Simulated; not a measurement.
# Si4Ta4Rh4, PBE: a self-consistent calculation at fixed positions

Program: an electronic-structure code (development build), plane waves with its own PAW datasets. The cell is a slab in vacuum. It was generated, and needn't be a real material.

## Input

Lengths are in Å, energies in eV and positions fractional. Keys for the starting density, mixing and convergence are left out.

```yaml
crystal:
  lattice:
    - [3.79734, 0.0, 0.0]
    - [-0.227839, -7.284849, 0.0]
    - [0.0, 0.0, 18.316556]
  atoms:
    - { symbol: Si, position: [0.243932, 0.412191, 0.011673] }
    - { symbol: Si, position: [0.740247, 0.883364, 0.006558] }
    - { symbol: Si, position: [0.2317, 0.095863, 0.18024] }
    - { symbol: Si, position: [0.720562, 0.630556, 0.177549] }
    - { symbol: Ta, position: [0.34729, 0.855479, 0.100197] }
    - { symbol: Ta, position: [0.703986, 0.334389, 0.242858] }
    - { symbol: Ta, position: [0.347013, 0.636701, 0.270499] }
    - { symbol: Ta, position: [0.790664, 0.161276, 0.08918] }
    - { symbol: Rh, position: [0.31631, 0.455523, 0.134902] }
    - { symbol: Rh, position: [0.814027, 0.959381, 0.216651] }
    - { symbol: Rh, position: [0.278954, 0.03204, 0.303682] }
    - { symbol: Rh, position: [0.739528, 0.580875, 0.036148] }
kpoints:
  mp_grid: { grid: [5, 3, 1], shift: [0.0, 0.0, 0.0] }
magnetization:
  spin_polarized: false
scf:
  occupations: { method: fermi_dirac }
  lower_state_search: "off"
hamiltonian:
  pseudopotentials: { kind: paw }
  xc: pbe
basis:
  ecutwfc: 420
```

## Result

- Free energy: -67877.1849 eV per cell, -5656.4321 eV per atom (its zero depends on the PAW datasets)
- Energy extrapolated to zero smearing: -67877.0210 eV per cell
- Valence electrons: 136
- k-points at the start of the run: 8
- Spin: not polarised

Electrons near each atom are the smooth valence density's integral over a sphere (radii in Å: Si 1.40, Ta 1.40, Rh 1.40). The spheres may overlap, only waves up to 11 Å⁻¹ are summed, and the values aren't ionic charges.

| Atom | Electrons |
|---|---|
| Si 1 | 3.65 |
| Si 2 | 3.72 |
| Si 3 | 5.12 |
| Si 4 | 4.57 |
| Ta 5 | 11.52 |
| Ta 6 | 11.21 |
| Ta 7 | 11.21 |
| Ta 8 | 11.28 |
| Rh 9 | 16.84 |
| Rh 10 | 16.94 |
| Rh 11 | 16.27 |
| Rh 12 | 16.64 |

Long-wave Fourier components of the smooth valence density, as its integral over the cell times exp(-iG·r), in electrons:

| h k l | d, Å | Re | Im |
|---|---|---|---|
| 0 0 1 | 18.317 | 56.4 | -95.6 |
| 0 0 2 | 9.158 | -26.9 | -46.0 |
| 0 1 0 | 7.285 | 1.74 | 3.21 |
| 0 1 1 | 6.769 | -15.0 | -4.67 |
| 0 1 -1 | 6.769 | -12.4 | 14.0 |
| 0 0 3 | 6.106 | 1.07 | 2.32 |
| 0 1 2 | 5.701 | -18.6 | 16.5 |
| 0 1 -2 | 5.701 | -18.4 | -4.31 |
| 0 1 3 | 4.679 | 1.79 | 18.7 |
| 0 1 -3 | 4.679 | -0.52 | -6.05 |
| 0 0 4 | 4.579 | 14.9 | -22.9 |
| 0 1 4 | 3.877 | 3.19 | 5.15 |
| 0 1 -4 | 3.877 | -3.33 | 8.06 |
| 1 0 0 | 3.796 | -13.3 | 2.77 |

This state isn't known to be the ground state.
